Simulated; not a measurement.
# Si2Ti2Ir2, PBEsol with spin-orbit coupling: a self-consistent calculation at fixed positions

Program: an electronic-structure code (development build), plane waves with its own PAW datasets. The cell is a known structure type with other elements put in, then strained and with its atoms displaced. It was generated, and needn't be a real material.

## Input

Lengths are in Å, energies in eV and positions fractional. Keys for the starting density, mixing and convergence are left out.

```yaml
crystal:
  lattice:
    - [0.014971, 3.670637, -0.028637]
    - [3.757072, 0.014971, -0.008205]
    - [1.901618, 1.897238, -7.26589]
  atoms:
    - { symbol: Si, position: [0.106838, 0.095533, 0.745885] }
    - { symbol: Si, position: [0.868619, 0.902175, 0.227771] }
    - { symbol: Ti, position: [0.534125, 0.01145, 0.009878] }
    - { symbol: Ti, position: [0.008431, 0.502338, 0.002645] }
    - { symbol: Ir, position: [0.312028, 0.336164, 0.357202] }
    - { symbol: Ir, position: [0.673421, 0.672934, 0.633895] }
kpoints:
  mp_grid: { grid: [5, 5, 3], shift: [0.5, 0.0, 0.5] }
magnetization:
  noncollinear: true
  spin_orbit: true
scf:
  occupations: { method: fermi_dirac, width: 0.0296 }
hamiltonian:
  pseudopotentials: { kind: paw_fr }
  xc: pbesol
basis:
  ecutwfc: 420
```

## Result

- Free energy: -29851.0089 eV per cell, -4975.1681 eV per atom (its zero depends on the PAW datasets)
- Energy extrapolated to zero smearing: -29850.9963 eV per cell
- Valence electrons: 66
- k-points at the start of the run: 38
- Spin: spinor wavefunctions, with every site's spin moment under 0.01 μB

Electrons near each atom are the smooth valence density's integral over a sphere (radii in Å: Si 1.40, Ti 1.40, Ir 1.40). The spheres may overlap, only waves up to 11 Å⁻¹ are summed, and the values aren't ionic charges.

| Atom | Electrons |
|---|---|
| Si 1 | 3.40 |
| Si 2 | 3.62 |
| Ti 3 | 11.37 |
| Ti 4 | 11.26 |
| Ir 5 | 15.57 |
| Ir 6 | 15.58 |

Long-wave Fourier components of the smooth valence density, as its integral over the cell times exp(-iG·r), in electrons:

| h k l | d, Å | Re | Im |
|---|---|---|---|
| 0 0 1 | 7.247 | 2.19 | -1.39 |
| 0 1 1 | 3.640 | -6.18 | -0.68 |
| 0 1 0 | 3.633 | -8.72 | -0.11 |
| 0 0 2 | 3.623 | 9.57 | -2.15 |
| 1 0 1 | 3.571 | -7.08 | 1.39 |
| 1 0 0 | 3.545 | -7.18 | 1.14 |
| 0 1 2 | 2.972 | 17.0 | -0.86 |
| 0 1 -1 | 2.960 | 18.3 | -1.07 |
| 1 0 2 | 2.944 | 17.9 | 3.41 |
| 1 0 -1 | 2.901 | 17.5 | 1.23 |
| 1 1 1 | 2.636 | 5.69 | 3.83 |
| 1 -1 0 | 2.615 | 5.22 | 2.57 |
| 1 1 2 | 2.488 | -22.9 | 2.30 |
| 1 1 0 | 2.466 | -20.8 | 2.05 |

This state isn't known to be the ground state.
